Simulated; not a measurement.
# Nb2Cl4Se4, r2SCANh: a self-consistent calculation at fixed positions

Program: an electronic-structure code (development build), plane waves with its own PAW datasets. The cell is a known structure type with other elements put in, at an estimated volume. It was generated, and needn't be a real material.

## Input

Lengths are in Å, energies in eV and positions fractional. Keys for the starting density, mixing and convergence are left out.

```yaml
crystal:
  lattice:
    - [6.557281, 0.0, 0.0]
    - [3.278641, -5.746726, 0.0]
    - [2.591307, 0.0, -6.47219]
  atoms:
    - { symbol: Nb, position: [0.12712, 0.74576, 0.0] }
    - { symbol: Nb, position: [0.87288, 0.25424, 0.0] }
    - { symbol: Cl, position: [0.98577, 0.5841, 0.76765] }
    - { symbol: Cl, position: [0.43013, 0.5841, 0.23235] }
    - { symbol: Cl, position: [0.01423, 0.4159, 0.23235] }
    - { symbol: Cl, position: [0.56987, 0.4159, 0.76765] }
    - { symbol: Se, position: [0.8566, 0.0, 0.3304] }
    - { symbol: Se, position: [0.1434, 0.0, 0.6696] }
    - { symbol: Se, position: [0.65187, 0.0, 0.1345] }
    - { symbol: Se, position: [0.34813, 0.0, 0.8655] }
kpoints:
  mp_grid: { grid: [2, 2, 2], shift: [0, 0, 0] }
magnetization:
  spin_polarized: false
scf:
  occupations: { method: fermi_dirac, width: 0.0677 }
hamiltonian:
  pseudopotentials: { kind: paw }
  xc: r2scanh
basis:
  ecutwfc: 500
```

## Result

The hybrid ran on the mesh above. Its free energy and density were then corrected to a 4×3×3 mesh, by adding the change that an r2SCAN run showed between the two meshes.

- Free energy: -35382.6353 eV per cell, -3538.2635 eV per atom (its zero depends on the PAW datasets)
- Valence electrons: 118
- k-points at the start of the run: 6
- Spin: not polarised

Electrons near each atom are the smooth valence density's integral over a sphere (radii in Å: Nb 1.40, Cl 1.28, Se 1.40). The spheres may overlap, only waves up to 11 Å⁻¹ are summed, and the values aren't ionic charges.

| Atom | Electrons |
|---|---|
| Nb 1 | 11.24 |
| Nb 2 | 11.24 |
| Cl 3 | 6.22 |
| Cl 4 | 6.22 |
| Cl 5 | 6.22 |
| Cl 6 | 6.22 |
| Se 7 | 15.19 |
| Se 8 | 15.19 |
| Se 9 | 15.22 |
| Se 10 | 15.22 |

Long-wave Fourier components of the smooth valence density, as the integral over the cell of the density times exp(-iG·r), in electrons:

| h k l | d, Å | Re | Im |
|---|---|---|---|
| 0 0 1 | 6.472 | 29.7 | 0.00 |
| 0 1 0 | 5.747 | 35.8 | 0.00 |
| 1 0 0 | 5.380 | 16.5 | 0.00 |
| 1 1 0 | 5.380 | 16.5 | 0.00 |
| 1 0 1 | 5.028 | 25.2 | 0.00 |
| 1 1 1 | 5.028 | 25.2 | 0.00 |
| 0 1 1 | 4.297 | 2.59 | 0.00 |
| 0 1 -1 | 4.297 | 2.59 | 0.00 |
| 1 0 -1 | 3.597 | -31.7 | 0.00 |
| 1 1 -1 | 3.597 | -31.7 | 0.00 |
| 1 1 2 | 3.291 | 6.24 | 0.00 |
| 1 0 2 | 3.291 | 6.24 | 0.00 |
| 2 1 1 | 3.260 | 8.54 | 0.00 |
| 1 2 0 | 3.243 | -11.1 | 0.00 |

This state isn't known to be the ground state.
